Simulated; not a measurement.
# Y4Pd7Sn4, r2SCAN: a self-consistent calculation at fixed positions

Program: an electronic-structure code (development build), plane waves with its own PAW datasets. The system is an isolated atom, molecule or cluster in a periodic box.

## Input

Lengths are in Å, energies in eV and positions fractional. Keys for the starting density, mixing and convergence are left out.

```yaml
crystal:
  lattice:
    - [14.060281, 0.0, 0.0]
    - [0.0, 14.060281, 0.0]
    - [0.0, 0.0, 14.060281]
  atoms:
    - { symbol: "Y", position: [0.382075152, 0.382075152, 0.382075152] }
    - { symbol: Pd, position: [0.5, 0.5, 0.5] }
    - { symbol: "Y", position: [0.617924848, 0.617924848, 0.382075152] }
    - { symbol: Pd, position: [0.5, 0.5, 0.264150305] }
    - { symbol: "Y", position: [0.617924848, 0.382075152, 0.617924848] }
    - { symbol: Pd, position: [0.5, 0.264150305, 0.5] }
    - { symbol: Pd, position: [0.735849695, 0.5, 0.5] }
    - { symbol: Sn, position: [0.617924848, 0.382075152, 0.382075152] }
    - { symbol: "Y", position: [0.382075152, 0.617924848, 0.617924848] }
    - { symbol: Pd, position: [0.264150305, 0.5, 0.5] }
    - { symbol: Pd, position: [0.5, 0.735849695, 0.5] }
    - { symbol: Sn, position: [0.382075152, 0.617924848, 0.382075152] }
    - { symbol: Pd, position: [0.5, 0.5, 0.735849695] }
    - { symbol: Sn, position: [0.382075152, 0.382075152, 0.617924848] }
    - { symbol: Sn, position: [0.617924848, 0.617924848, 0.617924848] }
kpoints:
  mp_grid: { grid: [1, 1, 1], shift: [0.0, 0.0, 0.0] }
magnetization:
  spin_polarized: false
scf:
  occupations: { method: cold, width: 0.0376 }
  lower_state_search: "off"
hamiltonian:
  pseudopotentials: { kind: paw }
  xc: r2scan
basis:
  ecutwfc: 500
```

## Result

- Free energy: -88486.4354 eV per cell, -5899.0957 eV per atom (its zero depends on the PAW datasets)
- Energy extrapolated to zero smearing: -88486.4228 eV per cell
- Valence electrons: 226
- k-points at the start of the run: 1
- Spin: not polarised

Electrons near each atom are the smooth valence density's integral over a sphere (radii in Å: Y 1.40, Pd 1.40, Sn 1.40). The spheres may overlap, only waves up to 11 Å⁻¹ are summed, and the values aren't ionic charges.

| Atom | Electrons |
|---|---|
| Y 1 | 8.84 |
| Pd 2 | 17.44 |
| Y 3 | 8.84 |
| Pd 4 | 17.19 |
| Y 5 | 8.84 |
| Pd 6 | 17.19 |
| Pd 7 | 17.19 |
| Sn 8 | 12.20 |
| Y 9 | 8.84 |
| Pd 10 | 17.19 |
| Pd 11 | 17.19 |
| Sn 12 | 12.20 |
| Pd 13 | 17.19 |
| Sn 14 | 12.20 |
| Sn 15 | 12.20 |

Long-wave Fourier components of the smooth valence density, as its integral over the cell times exp(-iG·r), in electrons:

| h k l | d, Å | Re | Im |
|---|---|---|---|
| 0 0 1 | 14.060 | -163 | 0.00 |
| 0 1 0 | 14.060 | -163 | 0.00 |
| 1 0 0 | 14.060 | -163 | 0.00 |
| 0 1 1 | 9.942 | 109 | 0.00 |
| 0 1 -1 | 9.942 | 109 | 0.00 |
| 1 0 1 | 9.942 | 109 | 0.00 |
| 1 0 -1 | 9.942 | 109 | 0.00 |
| 1 1 0 | 9.942 | 109 | 0.00 |
| 1 -1 0 | 9.942 | 109 | 0.00 |
| 1 1 1 | 8.118 | -62.1 | -5.21 |
| 1 1 -1 | 8.118 | -62.1 | 5.21 |
| 1 -1 1 | 8.118 | -62.1 | 5.21 |
| 1 -1 -1 | 8.118 | -62.1 | -5.21 |
| 0 0 2 | 7.030 | 58.7 | 0.00 |

This state isn't known to be the ground state.
